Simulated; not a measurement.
# Pd5Sr, a composed functional: a self-consistent calculation at fixed positions

Program: an electronic-structure code (development build), plane waves with its own PAW datasets. The cell is a known structure type with other elements put in, at an estimated volume. It was generated, and needn't be a real material.

## Input

Lengths are in Å, energies in eV and positions fractional. Keys for the starting density, mixing and convergence are left out.

```yaml
crystal:
  lattice:
    - [0.0, 3.84267886, 3.84267886]
    - [3.84267886, 0.0, 3.84267886]
    - [3.84267886, 3.84267886, 0.0]
  atoms:
    - { symbol: Pd, position: [0.25, 0.25, 0.25] }
    - { symbol: Sr, position: [0.0, 0.0, 0.0] }
    - { symbol: Pd, position: [0.625, 0.625, 0.625] }
    - { symbol: Pd, position: [0.125, 0.625, 0.625] }
    - { symbol: Pd, position: [0.625, 0.625, 0.125] }
    - { symbol: Pd, position: [0.625, 0.125, 0.625] }
kpoints:
  mp_grid: { grid: [4, 4, 4], shift: [0.0, 0.0, 0.0] }
magnetization:
  spin_polarized: false
scf:
  occupations: { method: fermi_dirac }
  lower_state_search: "off"
hamiltonian:
  pseudopotentials: { kind: paw }
  xc: { exchange: { b88: 0.13, slater: 0.87 }, correlation: pbe }
basis:
  ecutwfc: 420
```

## Result

- Free energy: -37514.8785 eV per cell, -6252.4797 eV per atom (its zero depends on the PAW datasets)
- Energy extrapolated to zero smearing: -37514.7595 eV per cell
- Valence electrons: 100
- k-points at the start of the run: 8
- Spin: not polarised

Electrons near each atom are the smooth valence density's integral over a sphere (radii in Å: Pd 1.40, Sr 1.40). The spheres may overlap, only waves up to 11 Å⁻¹ are summed, and the values aren't ionic charges.

| Atom | Electrons |
|---|---|
| Pd 1 | 16.92 |
| Sr 2 | 8.11 |
| Pd 3 | 17.22 |
| Pd 4 | 17.22 |
| Pd 5 | 17.22 |
| Pd 6 | 17.22 |

Long-wave Fourier components of the smooth valence density, as its integral over the cell times exp(-iG·r), in electrons:

| h k l | d, Å | Re | Im |
|---|---|---|---|
| 0 1 0 | 4.437 | -13.9 | 6.01 |
| 1 0 0 | 4.437 | -13.9 | 6.01 |
| 0 0 1 | 4.437 | -13.9 | 6.01 |
| 1 1 1 | 4.437 | -13.9 | -6.01 |
| 0 1 1 | 3.843 | -7.71 | 0.00 |
| 1 0 1 | 3.843 | -7.71 | 0.00 |
| 1 1 0 | 3.843 | -7.71 | 0.00 |
| 0 1 -1 | 2.717 | 14.6 | 0.00 |
| 1 0 -1 | 2.717 | 14.6 | 0.00 |
| 1 -1 0 | 2.717 | 14.6 | 0.00 |
| 1 2 1 | 2.717 | 14.6 | 0.00 |
| 2 1 1 | 2.717 | 14.6 | 0.00 |
| 1 1 2 | 2.717 | 14.6 | 0.00 |
| 0 2 1 | 2.317 | 15.8 | 21.7 |

This state isn't known to be the ground state.
